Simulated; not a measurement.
# Ag2Ga2Yb4, a composed functional: a self-consistent calculation at fixed positions

Program: an electronic-structure code (development build), plane waves with its own PAW datasets. The cell is a known structure type with other elements put in, then strained and with its atoms displaced. It was generated, and needn't be a real material.

## Input

Lengths are in Å, energies in eV and positions fractional. Keys for the starting density, mixing and convergence are left out.

```yaml
crystal:
  lattice:
    - [-0.004461, 5.964109, 0.006754]
    - [5.892864, -0.004461, 0.002]
    - [2.942385, 2.97369, -5.356855]
  atoms:
    - { symbol: Ag, position: [0.992845, 0.996449, 0.999137] }
    - { symbol: Ag, position: [0.757816, 0.244887, 0.497282] }
    - { symbol: Ga, position: [0.501684, 0.48981, 0.006102] }
    - { symbol: Ga, position: [0.252582, 0.74946, 0.501482] }
    - { symbol: Yb, position: [0.367571, 0.413277, 0.750295] }
    - { symbol: Yb, position: [0.597607, 0.127521, 0.249612] }
    - { symbol: Yb, position: [0.880856, 0.838738, 0.749136] }
    - { symbol: Yb, position: [0.15511, 0.61944, 0.255823] }
kpoints:
  mp_grid: { grid: [4, 4, 4], shift: [0.5, 0.0, 0.5] }
magnetization:
  spin_polarized: false
scf:
  occupations: { method: fermi_dirac }
  lower_state_search: standard
hamiltonian:
  pseudopotentials: { kind: paw }
  xc: { exchange: r2scan, correlation: pbesol }
basis:
  ecutwfc: 500
```

## Result

- Free energy: -78075.6538 eV per cell, -9759.4567 eV per atom (its zero depends on the PAW datasets)
- Energy extrapolated to zero smearing: -78075.5005 eV per cell
- Valence electrons: 160
- k-points at the start of the run: 32
- Spin: not polarised

Electrons near each atom are the smooth valence density's integral over a sphere (radii in Å: Ag 1.40, Ga 1.40, Yb 1.40). The spheres may overlap, only waves up to 11 Å⁻¹ are summed, and the values aren't ionic charges.

| Atom | Electrons |
|---|---|
| Ag 1 | 18.37 |
| Ag 2 | 18.37 |
| Ga 3 | 12.75 |
| Ga 4 | 12.82 |
| Yb 5 | 22.37 |
| Yb 6 | 22.44 |
| Yb 7 | 22.41 |
| Yb 8 | 22.38 |

Long-wave Fourier components of the smooth valence density, as its integral over the cell times exp(-iG·r), in electrons:

| h k l | d, Å | Re | Im |
|---|---|---|---|
| 0 0 1 | 5.361 | -0.80 | -0.51 |
| 1 0 0 | 5.217 | 1.51 | -0.60 |
| 1 0 1 | 5.207 | 0.19 | 3.51 |
| 0 1 0 | 5.166 | -1.99 | 0.74 |
| 0 1 1 | 5.163 | -2.99 | -1.57 |
| 1 -1 0 | 4.195 | -0.64 | 2.09 |
| 1 1 1 | 4.189 | 0.11 | 0.89 |
| 1 -1 -1 | 3.306 | 46.6 | -68.7 |
| 1 1 0 | 3.304 | 46.3 | 69.1 |
| 1 -1 1 | 3.302 | 47.0 | 65.1 |
| 1 1 2 | 3.297 | 45.2 | -66.9 |
| 1 0 -1 | 3.069 | 5.49 | -8.08 |
| 1 0 2 | 3.063 | 7.93 | 10.8 |
| 0 1 -1 | 3.057 | 10.0 | 7.08 |

This state isn't known to be the ground state.
